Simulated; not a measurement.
# CrF6K2Na, PBE: a self-consistent calculation at fixed positions

Program: an electronic-structure code (development build), plane waves with its own PAW datasets. The cell is strained, with displaced atoms. It was generated, and needn't be a real material.

## Input

Lengths are in Å, energies in eV and positions fractional. Keys for the starting density, mixing and convergence are left out.

```yaml
crystal:
  lattice:
    - [-0.117146, 4.101263, 4.082876]
    - [4.104078, -0.076487, 4.042217]
    - [4.094886, 4.051413, -0.067295]
  atoms:
    - { symbol: Cr, position: [0.006252, 0.996349, 0.012192] }
    - { symbol: F, position: [0.762658, 0.227404, 0.234008] }
    - { symbol: F, position: [0.236301, 0.766423, 0.233916] }
    - { symbol: F, position: [0.233688, 0.773138, 0.77195] }
    - { symbol: F, position: [0.7669, 0.219172, 0.769725] }
    - { symbol: F, position: [0.215425, 0.244426, 0.77066] }
    - { symbol: F, position: [0.77005, 0.772169, 0.220499] }
    - { symbol: K, position: [0.2526, 0.256983, 0.248779] }
    - { symbol: K, position: [0.740577, 0.749334, 0.769504] }
    - { symbol: Na, position: [0.498806, 0.499908, 0.493814] }
kpoints:
  mp_grid: { grid: [4, 4, 4], shift: [0.5, 0.5, 0.0] }
magnetization:
  spin_polarized: false
scf:
  occupations: { method: fermi_dirac }
  lower_state_search: "off"
hamiltonian:
  pseudopotentials: { kind: paw }
  xc: pbe
basis:
  ecutwfc: 420
```

## Result

- Free energy: -12799.5360 eV per cell, -1279.9536 eV per atom (its zero depends on the PAW datasets)
- Energy extrapolated to zero smearing: -12799.3322 eV per cell
- Valence electrons: 83
- k-points at the start of the run: 32
- Spin: not polarised

Electrons near each atom are the smooth valence density's integral over a sphere (radii in Å: Cr 1.40, F 0.96, K 1.40, Na 1.40). The spheres may overlap, only waves up to 11 Å⁻¹ are summed, and the values aren't ionic charges.

| Atom | Electrons |
|---|---|
| Cr 1 | 14.52 |
| F 2 | 6.73 |
| F 3 | 6.75 |
| F 4 | 6.72 |
| F 5 | 6.71 |
| F 6 | 6.74 |
| F 7 | 6.74 |
| K 8 | 7.82 |
| K 9 | 7.83 |
| Na 10 | 8.57 |

Long-wave Fourier components of the smooth valence density, as its integral over the cell times exp(-iG·r), in electrons:

| h k l | d, Å | Re | Im |
|---|---|---|---|
| 1 0 0 | 4.839 | 7.88 | -0.39 |
| 0 1 0 | 4.777 | 8.30 | 0.27 |
| 0 0 1 | 4.763 | 9.61 | -1.16 |
| 1 1 1 | 4.660 | 7.86 | -1.33 |
| 0 1 1 | 4.155 | 18.5 | 1.06 |
| 1 0 1 | 4.113 | 18.2 | 0.64 |
| 1 1 0 | 4.095 | 18.5 | 0.50 |
| 1 -1 0 | 2.969 | 15.4 | 1.40 |
| 1 0 -1 | 2.956 | 15.6 | 0.42 |
| 0 1 -1 | 2.912 | 15.3 | 1.46 |
| 2 1 1 | 2.892 | 15.0 | -2.00 |
| 1 1 2 | 2.880 | 14.8 | -1.38 |
| 1 2 1 | 2.879 | 15.1 | 0.13 |
| 1 -1 -1 | 2.538 | 2.96 | 0.38 |

This state isn't known to be the ground state.
